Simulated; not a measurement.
# InMg3, a composed functional: a self-consistent calculation at fixed positions

Program: an electronic-structure code (development build), plane waves with its own PAW datasets. The cell is a known structure type with other elements put in, at an estimated volume. It was generated, and needn't be a real material.

## Input

Lengths are in Å, energies in eV and positions fractional. Keys for the starting density, mixing and convergence are left out.

```yaml
crystal:
  lattice:
    - [0.0, 4.681553, 0.0]
    - [4.681553, 0.0, 0.0]
    - [2.340776, 2.340776, -4.535751]
  atoms:
    - { symbol: In, position: [0.0, 0.0, 0.0] }
    - { symbol: Mg, position: [0.5, 0.5, 0.0] }
    - { symbol: Mg, position: [0.25, 0.75, 0.5] }
    - { symbol: Mg, position: [0.75, 0.25, 0.5] }
kpoints:
  mp_grid: { grid: [4, 4, 4], shift: [0.0, 0.0, 0.0] }
magnetization:
  spin_polarized: false
scf:
  occupations: { method: fermi_dirac }
  lower_state_search: "off"
hamiltonian:
  pseudopotentials: { kind: paw }
  xc: { exchange: r2scan, correlation: pbe }
basis:
  ecutwfc: 500
```

## Result

- Free energy: -11390.7988 eV per cell, -2847.6997 eV per atom (its zero depends on the PAW datasets)
- Energy extrapolated to zero smearing: -11390.7660 eV per cell
- Valence electrons: 43
- k-points at the start of the run: 13
- Spin: not polarised

Electrons near each atom are the smooth valence density's integral over a sphere (radii in Å: In 1.40, Mg 1.40). The spheres may overlap, only waves up to 11 Å⁻¹ are summed, and the values aren't ionic charges.

| Atom | Electrons |
|---|---|
| In 1 | 11.37 |
| Mg 2 | 8.75 |
| Mg 3 | 8.75 |
| Mg 4 | 8.75 |

Long-wave Fourier components of the smooth valence density, as the integral over the cell of the density times exp(-iG·r), in electrons:

| h k l | d, Å | Re | Im |
|---|---|---|---|
| 0 0 1 | 4.536 | 1.71 | 0.00 |
| 0 1 1 | 4.160 | 1.52 | 0.00 |
| 1 0 1 | 4.160 | 1.52 | 0.00 |
| 0 1 0 | 4.160 | 1.52 | 0.00 |
| 1 0 0 | 4.160 | 1.52 | 0.00 |
| 1 -1 0 | 3.310 | 0.90 | 0.00 |
| 1 1 1 | 3.310 | 0.90 | 0.00 |
| 1 1 0 | 2.674 | 26.7 | 0.00 |
| 1 1 2 | 2.674 | 26.7 | 0.00 |
| 1 -1 1 | 2.674 | 26.7 | 0.00 |
| 1 -1 -1 | 2.674 | 26.7 | 0.00 |
| 0 1 2 | 2.540 | -0.11 | 0.00 |
| 0 1 -1 | 2.540 | -0.11 | 0.00 |
| 1 0 2 | 2.540 | -0.11 | 0.00 |

This state isn't known to be the ground state.
